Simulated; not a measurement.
# Tb2Mn2Si2, r2SCAN: a self-consistent calculation at fixed positions

Program: an electronic-structure code (development build), plane waves with its own PAW datasets. The cell is strained, with displaced atoms. It was generated, and needn't be a real material.

## Input

Lengths are in Å, energies in eV and positions fractional. Keys for the starting density, mixing and convergence are left out.

```yaml
crystal:
  lattice:
    - [3.976556, 0.082994, 0.027345]
    - [0.082994, 4.025483, 0.0311]
    - [0.04867, 0.055354, 6.994537]
  atoms:
    - { symbol: Tb, position: [0.939572, 0.479706, 0.644212] }
    - { symbol: Tb, position: [0.452128, 0.01839, 0.326654] }
    - { symbol: Mn, position: [0.003208, 0.038245, 0.957149] }
    - { symbol: Mn, position: [0.566433, 0.543862, 0.995285] }
    - { symbol: Si, position: [0.984673, 0.511096, 0.211964] }
    - { symbol: Si, position: [0.552133, 0.992557, 0.785162] }
kpoints:
  mp_grid: { grid: [5, 5, 3], shift: [0.5, 0.0, 0.0] }
magnetization:
  spin_polarized: false
scf:
  occupations: { method: methfessel_paxton, width: 0.1048 }
hamiltonian:
  pseudopotentials: { kind: paw }
  xc: r2scan
basis:
  ecutwfc: 500
```

## Result

- Free energy: -28988.5194 eV per cell, -4831.4199 eV per atom (its zero depends on the PAW datasets)
- Energy extrapolated to zero smearing: -28988.5221 eV per cell
- Valence electrons: 76
- k-points at the start of the run: 38
- Spin: not polarised

Electrons near each atom are the smooth valence density's integral over a sphere (radii in Å: Tb 1.40, Mn 1.40, Si 1.40). The spheres may overlap, only waves up to 11 Å⁻¹ are summed, and the values aren't ionic charges.

| Atom | Electrons |
|---|---|
| Tb 1 | 16.95 |
| Tb 2 | 16.85 |
| Mn 3 | 14.73 |
| Mn 4 | 14.74 |
| Si 5 | 3.57 |
| Si 6 | 3.84 |

Long-wave Fourier components of the smooth valence density, as its integral over the cell times exp(-iG·r), in electrons:

| h k l | d, Å | Re | Im |
|---|---|---|---|
| 0 0 1 | 6.993 | 10.5 | 2.47 |
| 0 1 0 | 4.022 | 0.12 | -2.76 |
| 1 0 0 | 3.974 | 0.80 | 6.65 |
| 0 1 1 | 3.510 | 2.30 | -13.4 |
| 0 0 2 | 3.497 | 7.54 | 4.54 |
| 1 0 1 | 3.475 | -8.73 | 23.3 |
| 0 1 -1 | 3.464 | 0.99 | 17.8 |
| 1 0 -1 | 3.435 | 6.49 | -16.5 |
| 1 1 0 | 2.887 | -5.16 | -16.4 |
| 1 -1 0 | 2.770 | -2.61 | -6.05 |
| 1 1 1 | 2.688 | 29.6 | 0.09 |
| 0 1 2 | 2.659 | -3.97 | 25.0 |
| 1 1 -1 | 2.650 | 23.5 | -9.20 |
| 1 0 2 | 2.643 | 8.95 | -9.35 |

This state isn't known to be the ground state.
